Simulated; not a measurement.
# As4S8Na4, a composed functional: a self-consistent calculation at fixed positions

Program: an electronic-structure code (development build), plane waves with its own PAW datasets. The cell is strained, with displaced atoms. It was generated, and needn't be a real material.

## Input

Lengths are in Å, energies in eV and positions fractional. Keys for the starting density, mixing and convergence are left out.

```yaml
crystal:
  lattice:
    - [5.785105, -0.015211, -0.032541]
    - [-0.029309, 11.196116, -0.042459]
    - [-0.314409, -0.020206, 5.49496]
  atoms:
    - { symbol: As, position: [0.436822, 0.139864, 0.767067] }
    - { symbol: As, position: [0.52105, 0.652012, 0.7016] }
    - { symbol: As, position: [0.543284, 0.85048, 0.255958] }
    - { symbol: As, position: [0.474228, 0.32979, 0.268929] }
    - { symbol: S, position: [0.516828, 0.161908, 0.377682] }
    - { symbol: S, position: [0.4727, 0.647471, 0.169659] }
    - { symbol: S, position: [0.459224, 0.859244, 0.596554] }
    - { symbol: S, position: [0.548266, 0.321691, 0.872215] }
    - { symbol: Na, position: [0.967864, 0.101111, 0.243702] }
    - { symbol: Na, position: [0.009559, 0.61945, 0.243945] }
    - { symbol: Na, position: [0.018006, 0.863901, 0.739489] }
    - { symbol: Na, position: [0.987215, 0.366413, 0.786952] }
    - { symbol: S, position: [0.069774, 0.368385, 0.293244] }
    - { symbol: S, position: [0.954929, 0.87532, 0.247165] }
    - { symbol: S, position: [0.871466, 0.619659, 0.776575] }
    - { symbol: S, position: [0.100602, 0.124073, 0.734507] }
kpoints:
  mp_grid: { grid: [3, 2, 4], shift: [0.5, 0.0, 0.5] }
magnetization:
  spin_polarized: false
scf:
  occupations: { method: fermi_dirac }
  lower_state_search: "off"
hamiltonian:
  pseudopotentials: { kind: paw }
  xc:
    exchange: { pbe: { weight: 1.0, kappa: 0.804, mu: 0.1823 } }
    correlation: lda
basis:
  ecutwfc: 420
```

## Result

- Free energy: -32769.1635 eV per cell, -2048.0727 eV per atom (its zero depends on the PAW datasets)
- Energy extrapolated to zero smearing: -32769.1620 eV per cell
- Valence electrons: 144
- k-points at the start of the run: 12
- Spin: not polarised

Electrons near each atom are the smooth valence density's integral over a sphere (radii in Å: As 1.40, S 1.32, Na 1.40). The spheres may overlap, only waves up to 11 Å⁻¹ are summed, and the values aren't ionic charges.

| Atom | Electrons |
|---|---|
| As 1 | 14.70 |
| As 2 | 14.07 |
| As 3 | 14.41 |
| As 4 | 14.44 |
| S 5 | 5.77 |
| S 6 | 5.30 |
| S 7 | 5.70 |
| S 8 | 5.53 |
| Na 9 | 8.33 |
| Na 10 | 8.31 |
| Na 11 | 8.30 |
| Na 12 | 8.32 |
| S 13 | 5.31 |
| S 14 | 5.35 |
| S 15 | 5.51 |
| S 16 | 5.72 |

Long-wave Fourier components of the smooth valence density, as the integral over the cell of the density times exp(-iG·r), in electrons:

| h k l | d, Å | Re | Im |
|---|---|---|---|
| 0 1 0 | 11.196 | 3.74 | -0.79 |
| 1 0 0 | 5.774 | -20.9 | -1.22 |
| 0 2 0 | 5.598 | -24.0 | -1.71 |
| 0 0 1 | 5.493 | -5.13 | -2.29 |
| 1 -1 0 | 5.144 | 9.71 | -4.27 |
| 1 1 0 | 5.120 | -11.7 | -2.13 |
| 0 1 -1 | 4.946 | -5.66 | -4.02 |
| 0 1 1 | 4.917 | -3.44 | -4.40 |
| 1 0 -1 | 4.111 | 2.50 | 1.06 |
| 1 -2 0 | 4.030 | 24.1 | -2.80 |
| 1 2 0 | 4.008 | 19.4 | 4.03 |
| 0 2 -1 | 3.936 | -17.5 | -0.41 |
| 0 2 1 | 3.906 | 20.5 | -0.45 |
| 1 1 -1 | 3.861 | -15.3 | 5.00 |

This state isn't known to be the ground state.
